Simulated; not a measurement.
# C2Y4, PBE: a self-consistent calculation at fixed positions

Program: an electronic-structure code (development build), plane waves with its own PAW datasets. The cell is a known structure type with other elements put in, at an estimated volume, with no exact symmetry. It was generated, and needn't be a real material.

## Input

Lengths are in Å, energies in eV and positions fractional. Keys for the starting density, mixing and convergence are left out.

```yaml
crystal:
  lattice:
    - [5.62284715, 3.16554801, -0.12522773]
    - [-1.88503203, 3.18416748, 0.04806592]
    - [-0.13775992, -2.11062979, 6.16133843]
  atoms:
    - { symbol: C, position: [0.990953, 0.976495, 0.013494] }
    - { symbol: C, position: [0.486252, 0.501842, 0.978903] }
    - { symbol: "Y", position: [0.152887, 0.390341, 0.759287] }
    - { symbol: "Y", position: [0.633023, 0.891796, 0.783978] }
    - { symbol: "Y", position: [0.376566, 0.117963, 0.238812] }
    - { symbol: "Y", position: [0.878837, 0.579961, 0.220859] }
kpoints:
  mp_grid: { grid: [3, 5, 3], shift: [0.5, 0.5, 0.0] }
magnetization:
  spin_polarized: false
scf:
  occupations: { method: fermi_dirac, width: 0.0658 }
  lower_state_search: "off"
hamiltonian:
  pseudopotentials: { kind: paw }
  xc: pbe
total_charge: 2
basis:
  ecutwfc: 420
```

## Result

- Free energy: -15915.4419 eV per cell, -2652.5737 eV per atom (its zero depends on the PAW datasets)
- Energy extrapolated to zero smearing: -15915.4058 eV per cell
- Valence electrons: 50
- k-points at the start of the run: 23
- Spin: not polarised

Electrons near each atom are the smooth valence density's integral over a sphere (radii in Å: C 1.06, Y 1.40). The spheres may overlap, only waves up to 11 Å⁻¹ are summed, and the values aren't ionic charges.

| Atom | Electrons |
|---|---|
| C 1 | 3.50 |
| C 2 | 3.55 |
| Y 3 | 8.73 |
| Y 4 | 8.78 |
| Y 5 | 8.65 |
| Y 6 | 8.76 |

Long-wave Fourier components of the smooth valence density, as its integral over the cell times exp(-iG·r), in electrons:

| h k l | d, Å | Re | Im |
|---|---|---|---|
| 1 0 0 | 6.311 | -0.77 | -0.92 |
| 0 0 1 | 6.160 | 12.2 | 0.15 |
| 1 0 -1 | 4.954 | -0.82 | 2.90 |
| 1 0 1 | 4.010 | 0.40 | -0.10 |
| 0 1 0 | 3.567 | -0.88 | -0.70 |
| 0 1 -1 | 3.518 | 1.09 | 1.19 |
| 1 -1 0 | 3.212 | 3.48 | 0.33 |
| 2 0 0 | 3.155 | 3.14 | 1.18 |
| 1 1 -1 | 3.132 | 6.15 | 0.55 |
| 2 0 -1 | 3.081 | -16.1 | 3.28 |
| 0 0 2 | 3.080 | -15.5 | 0.42 |
| 1 0 -2 | 3.027 | 0.64 | 3.92 |
| 1 -1 1 | 3.017 | -16.1 | 2.25 |
| 1 1 0 | 3.009 | -15.7 | 1.38 |

This state isn't known to be the ground state.
